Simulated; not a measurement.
# Ag2Na4Si4, a composed functional: a self-consistent calculation at fixed positions

Program: an electronic-structure code (development build), plane waves with its own PAW datasets. The cell is a known structure type with other elements put in, then strained and with its atoms displaced. It was generated, and needn't be a real material.

## Input

Lengths are in Å, energies in eV and positions fractional. Keys for the starting density, mixing and convergence are left out.

```yaml
crystal:
  lattice:
    - [6.675848, -0.002235, 0.00951]
    - [-0.002235, 6.699167, 0.025861]
    - [0.005583, 0.015182, 3.946283]
  atoms:
    - { symbol: Ag, position: [0.992412, 0.997099, 0.972553] }
    - { symbol: Ag, position: [0.482705, 0.485183, 0.994867] }
    - { symbol: Na, position: [0.186467, 0.677532, 0.46358] }
    - { symbol: Na, position: [0.31696, 0.169991, 0.49864] }
    - { symbol: Na, position: [0.841014, 0.312764, 0.494019] }
    - { symbol: Na, position: [0.645323, 0.808227, 0.474969] }
    - { symbol: Si, position: [0.363215, 0.865128, 0.023126] }
    - { symbol: Si, position: [0.15038, 0.421238, 0.007644] }
    - { symbol: Si, position: [0.594244, 0.110984, 0.029695] }
    - { symbol: Si, position: [0.885282, 0.630236, 0.990783] }
kpoints:
  mp_grid: { grid: [2, 2, 3], shift: [0, 0, 0] }
magnetization:
  spin_polarized: false
scf:
  occupations: { method: fermi_dirac }
hamiltonian:
  pseudopotentials: { kind: paw }
  xc:
    exchange: pbe
    correlation: pbe
    exx: [{ coeff: 0.259, omega: 0.858 }, { coeff: 0.131 }]
basis:
  ecutwfc: 420
```

## Result

The hybrid ran on the mesh above. Its free energy and density were then corrected to a 3×3×5 mesh, by adding the change that a PBE run showed between the two meshes.

- Free energy: -23674.4001 eV per cell, -2367.4400 eV per atom (its zero depends on the PAW datasets)
- Valence electrons: 90
- k-points at the start of the run: 8
- Spin: not polarised

Electrons near each atom are the smooth valence density's integral over a sphere (radii in Å: Ag 1.40, Na 1.40, Si 1.40). The spheres may overlap, only waves up to 11 Å⁻¹ are summed, and the values aren't ionic charges.

| Atom | Electrons |
|---|---|
| Ag 1 | 18.12 |
| Ag 2 | 18.29 |
| Na 3 | 8.72 |
| Na 4 | 8.56 |
| Na 5 | 8.45 |
| Na 6 | 8.56 |
| Si 7 | 3.43 |
| Si 8 | 3.55 |
| Si 9 | 3.34 |
| Si 10 | 3.33 |

Long-wave Fourier components of the smooth valence density, as its integral over the cell times exp(-iG·r), in electrons:

| h k l | d, Å | Re | Im |
|---|---|---|---|
| 0 1 0 | 6.699 | -0.19 | 0.11 |
| 1 0 0 | 6.676 | -1.10 | -3.84 |
| 1 -1 0 | 4.730 | 19.8 | 2.65 |
| 1 1 0 | 4.727 | 20.8 | 2.07 |
| 0 0 1 | 3.946 | 7.99 | -0.79 |
| 0 1 1 | 3.412 | 1.56 | 1.47 |
| 1 0 1 | 3.401 | -0.25 | 2.19 |
| 1 0 -1 | 3.393 | 1.00 | -2.29 |
| 0 1 -1 | 3.389 | -2.52 | -2.43 |
| 0 2 0 | 3.349 | 9.66 | 1.09 |
| 2 0 0 | 3.338 | 12.7 | 4.22 |
| 1 1 1 | 3.041 | 28.2 | 9.47 |
| 1 -1 -1 | 3.035 | 27.5 | -5.56 |
| 1 -1 1 | 3.025 | 29.5 | 2.77 |

This state isn't known to be the ground state.
